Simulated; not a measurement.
# La3In3Mg3, PBE: a self-consistent calculation at fixed positions

Program: an electronic-structure code (development build), plane waves with its own PAW datasets. The cell is a known structure type with other elements put in, at an estimated volume. It was generated, and needn't be a real material.

## Input

Lengths are in Å, energies in eV and positions fractional. Keys for the starting density, mixing and convergence are left out.

```yaml
crystal:
  lattice:
    - [3.830495, 6.634611, 0.0]
    - [-3.830495, 6.634611, 0.0]
    - [0.0, 0.0, 4.732647]
  atoms:
    - { symbol: La, position: [0.56823, 0.43177, 0.0] }
    - { symbol: La, position: [0.43177, 0.0, 0.0] }
    - { symbol: La, position: [0.0, 0.56823, 0.0] }
    - { symbol: In, position: [0.0, 0.0, 0.0] }
    - { symbol: Mg, position: [0.2428, 0.7572, 0.5] }
    - { symbol: Mg, position: [0.7572, 0.0, 0.5] }
    - { symbol: Mg, position: [0.0, 0.2428, 0.5] }
    - { symbol: In, position: [0.3333, 0.3334, 0.5] }
    - { symbol: In, position: [0.6667, 0.6666, 0.5] }
kpoints:
  mp_grid: { grid: [3, 3, 4], shift: [0.0, 0.0, 0.0] }
magnetization:
  spin_polarized: false
scf:
  occupations: { method: fermi_dirac }
  lower_state_search: "off"
hamiltonian:
  pseudopotentials: { kind: paw }
  xc: pbe
basis:
  ecutwfc: 420
```

## Result

- Free energy: -41318.9339 eV per cell, -4590.9927 eV per atom (its zero depends on the PAW datasets)
- Energy extrapolated to zero smearing: -41318.8695 eV per cell
- Valence electrons: 102
- k-points at the start of the run: 12
- Spin: not polarised

Electrons near each atom are the smooth valence density's integral over a sphere (radii in Å: La 1.40, In 1.40, Mg 1.40). The spheres may overlap, only waves up to 11 Å⁻¹ are summed, and the values aren't ionic charges.

| Atom | Electrons |
|---|---|
| La 1 | 8.22 |
| La 2 | 8.22 |
| La 3 | 8.22 |
| In 4 | 11.58 |
| Mg 5 | 8.95 |
| Mg 6 | 8.95 |
| Mg 7 | 8.95 |
| In 8 | 11.66 |
| In 9 | 11.66 |

Long-wave Fourier components of the smooth valence density, as its integral over the cell times exp(-iG·r), in electrons:

| h k l | d, Å | Re | Im |
|---|---|---|---|
| 0 1 0 | 6.635 | 2.74 | 0.00 |
| 1 1 0 | 6.635 | 2.76 | 0.00 |
| 1 0 0 | 6.635 | 2.76 | 0.00 |
| 0 0 1 | 4.733 | -14.5 | 0.00 |
| 0 1 1 | 3.853 | 5.14 | 0.00 |
| 0 1 -1 | 3.853 | 5.14 | 0.00 |
| 1 0 1 | 3.853 | 5.13 | 0.00 |
| 1 0 -1 | 3.853 | 5.13 | 0.00 |
| 1 1 1 | 3.853 | 5.13 | 0.00 |
| 1 1 -1 | 3.853 | 5.13 | 0.00 |
| 1 2 0 | 3.830 | 13.9 | 6.01 |
| 1 -1 0 | 3.830 | 13.9 | 6.01 |
| 2 1 0 | 3.830 | 13.9 | -6.01 |
| 0 2 0 | 3.317 | 3.31 | 0.00 |

This state isn't known to be the ground state.
